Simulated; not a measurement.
# La4S2Fe4, PBE: a self-consistent calculation at fixed positions

Program: an electronic-structure code (development build), plane waves with its own PAW datasets. The cell is a known structure type with other elements put in, at an estimated volume. It was generated, and needn't be a real material.

## Input

Lengths are in Å, energies in eV and positions fractional. Keys for the starting density, mixing and convergence are left out.

```yaml
crystal:
  lattice:
    - [3.812618, 0.0, 0.0]
    - [-1.906309, 3.301827, 0.0]
    - [0.0, 0.0, 16.719251]
  atoms:
    - { symbol: La, position: [0.0, 0.0, 0.39078] }
    - { symbol: La, position: [0.0, 0.0, 0.89078] }
    - { symbol: La, position: [0.0, 0.0, 0.10922] }
    - { symbol: La, position: [0.0, 0.0, 0.60922] }
    - { symbol: S, position: [0.6667, 0.3333, 0.25] }
    - { symbol: S, position: [0.3334, 0.6667, 0.75] }
    - { symbol: Fe, position: [0.6667, 0.3333, 0.50262] }
    - { symbol: Fe, position: [0.3334, 0.6667, 0.00262] }
    - { symbol: Fe, position: [0.6667, 0.3333, 0.99738] }
    - { symbol: Fe, position: [0.3333, 0.6666, 0.49738] }
kpoints:
  mp_grid: { grid: [5, 5, 1], shift: [0.0, 0.0, 0.0] }
magnetization:
  spin_polarized: false
scf:
  occupations: { method: fermi_dirac }
  lower_state_search: "off"
hamiltonian:
  pseudopotentials: { kind: paw }
  xc: pbe
basis:
  ecutwfc: 420
```

## Result

- Free energy: -44730.4966 eV per cell, -4473.0497 eV per atom (its zero depends on the PAW datasets)
- Energy extrapolated to zero smearing: -44730.3070 eV per cell
- Valence electrons: 120
- k-points at the start of the run: 13
- Spin: not polarised

Electrons near each atom are the smooth valence density's integral over a sphere (radii in Å: La 1.40, S 1.32, Fe 1.40). The spheres may overlap, only waves up to 11 Å⁻¹ are summed, and the values aren't ionic charges.

| Atom | Electrons |
|---|---|
| La 1 | 8.35 |
| La 2 | 8.35 |
| La 3 | 8.35 |
| La 4 | 8.35 |
| S 5 | 5.22 |
| S 6 | 5.22 |
| Fe 7 | 16.46 |
| Fe 8 | 16.46 |
| Fe 9 | 16.46 |
| Fe 10 | 16.46 |

Long-wave Fourier components of the smooth valence density, as its integral over the cell times exp(-iG·r), in electrons:

| h k l | d, Å | Re | Im |
|---|---|---|---|
| 0 0 2 | 8.360 | 57.5 | 0.00 |
| 0 0 4 | 4.180 | 38.8 | 0.00 |
| 0 1 0 | 3.302 | -8.47 | 0.00 |
| 1 0 0 | 3.302 | -8.47 | 0.00 |
| 1 -1 0 | 3.302 | -8.48 | 0.01 |
| 0 1 1 | 3.239 | -4.55 | 0.00 |
| 0 1 -1 | 3.239 | 4.56 | 0.00 |
| 1 0 1 | 3.239 | 4.55 | 0.00 |
| 1 0 -1 | 3.239 | -4.56 | 0.01 |
| 1 -1 1 | 3.239 | -4.55 | 0.00 |
| 1 -1 -1 | 3.239 | 4.55 | 0.00 |
| 0 1 2 | 3.071 | -17.1 | 0.00 |
| 0 1 -2 | 3.071 | -17.1 | 0.00 |
| 1 0 2 | 3.071 | -17.1 | 0.00 |

This state isn't known to be the ground state.
